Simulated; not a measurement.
# N4Cl4Sr8B, r2SCAN: a self-consistent calculation at fixed positions

Program: an electronic-structure code (development build), plane waves with its own PAW datasets. The cell is a crystal's, with a point defect. It was generated, and needn't be a real material.

## Input

Lengths are in Å, energies in eV and positions fractional. Keys for the starting density, mixing and convergence are left out.

```yaml
crystal:
  lattice:
    - [3.701579, 6.473741, -0.090539]
    - [-3.894655, 6.585214, -0.099576]
    - [0.040274, -2.274806, 6.772289]
  atoms:
    - { symbol: "N", position: [0.214315, 0.244743, 0.477823] }
    - { symbol: "N", position: [0.289757, 0.731382, 0.503578] }
    - { symbol: "N", position: [0.755437, 0.249028, 0.468991] }
    - { symbol: "N", position: [0.724709, 0.755379, 0.508644] }
    - { symbol: Cl, position: [0.98088, 0.986891, 0.960022] }
    - { symbol: Cl, position: [0.030021, 0.494849, 0.006798] }
    - { symbol: Cl, position: [0.492825, 0.002123, 0.99405] }
    - { symbol: Cl, position: [0.521176, 0.472041, 0.978296] }
    - { symbol: Sr, position: [0.099933, 0.146977, 0.717806] }
    - { symbol: Sr, position: [0.116566, 0.614899, 0.704207] }
    - { symbol: Sr, position: [0.623553, 0.130466, 0.722251] }
    - { symbol: Sr, position: [0.622898, 0.634745, 0.703222] }
    - { symbol: Sr, position: [0.389458, 0.392698, 0.311827] }
    - { symbol: Sr, position: [0.370893, 0.885773, 0.303932] }
    - { symbol: Sr, position: [0.858544, 0.398971, 0.287711] }
    - { symbol: Sr, position: [0.880907, 0.864569, 0.324148] }
    - { symbol: B, position: [0.326563, 0.30304, 0.938108] }
kpoints:
  mp_grid: { grid: [3, 3, 3], shift: [0.5, 0.0, 0.0] }
magnetization:
  spin_polarized: false
scf:
  occupations: { method: cold, width: 0.2188 }
  lower_state_search: "off"
hamiltonian:
  pseudopotentials: { kind: paw }
  xc: r2scan
basis:
  ecutwfc: 500
```

## Result

- Free energy: -34486.4676 eV per cell, -2028.6157 eV per atom (its zero depends on the PAW datasets)
- Energy extrapolated to zero smearing: -34486.4521 eV per cell
- Valence electrons: 131
- k-points at the start of the run: 14
- Spin: not polarised

Electrons near each atom are the smooth valence density's integral over a sphere (radii in Å: N 1.02, Cl 1.28, Sr 1.40, B 1.15). The spheres may overlap, only waves up to 11 Å⁻¹ are summed, and the values aren't ionic charges.

| Atom | Electrons |
|---|---|
| N 1 | 4.70 |
| N 2 | 4.77 |
| N 3 | 4.74 |
| N 4 | 4.81 |
| Cl 5 | 6.35 |
| Cl 6 | 6.40 |
| Cl 7 | 6.36 |
| Cl 8 | 6.38 |
| Sr 9 | 8.25 |
| Sr 10 | 8.17 |
| Sr 11 | 8.23 |
| Sr 12 | 8.31 |
| Sr 13 | 8.33 |
| Sr 14 | 8.22 |
| Sr 15 | 8.25 |
| Sr 16 | 8.16 |
| B 17 | 2.75 |

Long-wave Fourier components of the smooth valence density, as its integral over the cell times exp(-iG·r), in electrons:

| h k l | d, Å | Re | Im |
|---|---|---|---|
| 0 0 1 | 6.738 | -12.7 | 3.26 |
| 0 1 0 | 6.544 | -3.44 | -2.80 |
| 1 0 0 | 6.387 | -1.87 | -0.08 |
| 1 1 0 | 6.158 | -1.87 | 1.15 |
| 1 1 -1 | 5.556 | 0.10 | 4.97 |
| 0 1 -1 | 5.177 | -0.72 | -6.74 |
| 1 0 -1 | 5.090 | -0.70 | -3.14 |
| 0 1 1 | 4.325 | 0.99 | -3.05 |
| 1 0 1 | 4.285 | -0.21 | -0.89 |
| 1 1 1 | 3.941 | -3.04 | 3.70 |
| 1 -1 0 | 3.797 | 2.05 | 1.99 |
| 1 2 -1 | 3.704 | 3.54 | -1.73 |
| 1 2 0 | 3.653 | 0.51 | -1.79 |
| 2 1 -1 | 3.615 | 3.48 | 0.71 |

This state isn't known to be the ground state.
